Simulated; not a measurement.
# RuGa, r2SCAN: a self-consistent calculation at fixed positions

Program: an electronic-structure code (development build), plane waves with its own PAW datasets. The system is an isolated atom, molecule or cluster in a periodic box.

## Input

Lengths are in Å, energies in eV and positions fractional. Keys for the starting density, mixing and convergence are left out.

```yaml
crystal:
  lattice:
    - [13.798505, 0.0, 0.0]
    - [0.0, 12.067297, 0.0]
    - [0.0, 0.0, 10.124546]
  atoms:
    - { symbol: Ru, position: [0.441475, 0.156255, 0.434759] }
    - { symbol: Ga, position: [0.265071, 0.999131, 0.444667] }
kpoints:
  mp_grid: { grid: [1, 1, 1], shift: [0.0, 0.0, 0.0] }
magnetization:
  spin_polarized: false
scf:
  occupations: { method: fermi_dirac }
  lower_state_search: "off"
hamiltonian:
  pseudopotentials: { kind: paw }
  xc: r2scan
basis:
  ecutwfc: 500
```

## Result

- Free energy: -9671.3449 eV per cell, -4835.6725 eV per atom (its zero depends on the PAW datasets)
- Energy extrapolated to zero smearing: -9671.1611 eV per cell
- Valence electrons: 29
- k-points at the start of the run: 1
- Spin: not polarised

Electrons near each atom are the smooth valence density's integral over a sphere (radii in Å: Ru 1.40, Ga 1.40). The spheres may overlap, only waves up to 11 Å⁻¹ are summed, and the values aren't ionic charges.

| Atom | Electrons |
|---|---|
| Ru 1 | 14.61 |
| Ga 2 | 11.48 |

Long-wave Fourier components of the smooth valence density, as its integral over the cell times exp(-iG·r), in electrons:

| h k l | d, Å | Re | Im |
|---|---|---|---|
| 1 0 0 | 13.799 | -15.8 | -18.2 |
| 0 1 0 | 12.067 | 21.2 | -12.8 |
| 0 0 1 | 10.124 | -25.7 | -10.3 |
| 1 1 0 | 9.084 | -13.4 | -3.55 |
| 1 -1 0 | 9.084 | -4.54 | -27.0 |
| 1 0 1 | 8.163 | 7.54 | 22.2 |
| 1 0 -1 | 8.163 | 20.1 | 10.4 |
| 0 1 1 | 7.756 | -23.8 | 3.79 |
| 0 1 -1 | 7.756 | -14.0 | 18.6 |
| 2 0 0 | 6.899 | -0.97 | 11.9 |
| 1 1 1 | 6.761 | 11.0 | 8.54 |
| 1 1 -1 | 6.761 | 12.5 | -1.55 |
| 1 -1 1 | 6.761 | -5.61 | 25.6 |
| 1 -1 -1 | 6.761 | 13.6 | 22.3 |

This state isn't known to be the ground state.
